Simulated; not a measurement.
# Cs2S6Mg2Zn2, a composed functional: a self-consistent calculation at fixed positions

Program: an electronic-structure code (development build), plane waves with its own PAW datasets. The cell is a known structure type with other elements put in, then strained and with its atoms displaced. It was generated, and needn't be a real material.

## Input

Lengths are in Å, energies in eV and positions fractional. Keys for the starting density, mixing and convergence are left out.

```yaml
crystal:
  lattice:
    - [3.913364, 0.001189, -0.019645]
    - [1.954422, -7.511024, -0.013729]
    - [0.051881, -0.005427, -10.438397]
  atoms:
    - { symbol: Cs, position: [0.747922, 0.52855, 0.736862] }
    - { symbol: Cs, position: [0.287871, 0.449795, 0.246694] }
    - { symbol: S, position: [0.97117, 0.893789, 0.762566] }
    - { symbol: S, position: [0.889075, 0.102736, 0.262116] }
    - { symbol: Mg, position: [0.038912, 0.028057, 0.003967] }
    - { symbol: Mg, position: [0.984735, 0.996504, 0.508268] }
    - { symbol: S, position: [0.395832, 0.249446, 0.945281] }
    - { symbol: S, position: [0.667559, 0.747723, 0.452279] }
    - { symbol: S, position: [0.600735, 0.788652, 0.053512] }
    - { symbol: S, position: [0.443393, 0.249433, 0.548927] }
    - { symbol: Zn, position: [0.450055, 0.128618, 0.782387] }
    - { symbol: Zn, position: [0.485111, 0.935328, 0.242311] }
kpoints:
  mp_grid: { grid: [5, 3, 2], shift: [0.5, 0.5, 0.5] }
magnetization:
  spin_polarized: false
scf:
  occupations: { method: fermi_dirac }
  lower_state_search: "off"
hamiltonian:
  pseudopotentials: { kind: paw }
  xc: { exchange: r2scan, correlation: pbe }
basis:
  ecutwfc: 500
```

## Result

- Free energy: -27320.4415 eV per cell, -2276.7035 eV per atom (its zero depends on the PAW datasets)
- Energy extrapolated to zero smearing: -27320.2683 eV per cell
- Valence electrons: 98
- k-points at the start of the run: 15
- Spin: not polarised

Electrons near each atom are the smooth valence density's integral over a sphere (radii in Å: Cs 1.40, S 1.32, Mg 1.40, Zn 1.40). The spheres may overlap, only waves up to 11 Å⁻¹ are summed, and the values aren't ionic charges.

| Atom | Electrons |
|---|---|
| Cs 1 | 6.72 |
| Cs 2 | 6.72 |
| S 3 | 5.26 |
| S 4 | 5.43 |
| Mg 5 | 8.83 |
| Mg 6 | 8.74 |
| S 7 | 5.66 |
| S 8 | 5.18 |
| S 9 | 5.29 |
| S 10 | 5.22 |
| Zn 11 | 11.68 |
| Zn 12 | 11.40 |

Long-wave Fourier components of the smooth valence density, as its integral over the cell times exp(-iG·r), in electrons:

| h k l | d, Å | Re | Im |
|---|---|---|---|
| 0 0 1 | 10.438 | 2.27 | 0.10 |
| 0 1 0 | 7.512 | 31.6 | -6.04 |
| 0 1 1 | 6.100 | 12.3 | -5.87 |
| 0 1 -1 | 6.094 | -5.29 | 0.08 |
| 0 0 2 | 5.219 | -8.90 | 2.02 |
| 0 1 2 | 4.288 | 8.31 | 3.91 |
| 0 1 -2 | 4.284 | 1.06 | 0.02 |
| 1 0 0 | 3.787 | -8.91 | 0.13 |
| 1 1 0 | 3.786 | -6.29 | 2.88 |
| 0 2 0 | 3.756 | 16.1 | -2.22 |
| 1 0 1 | 3.571 | -4.76 | -3.69 |
| 1 1 1 | 3.571 | -9.45 | -4.18 |
| 1 0 -1 | 3.550 | -0.95 | -7.44 |
| 1 1 -1 | 3.548 | 3.14 | -3.16 |

This state isn't known to be the ground state.
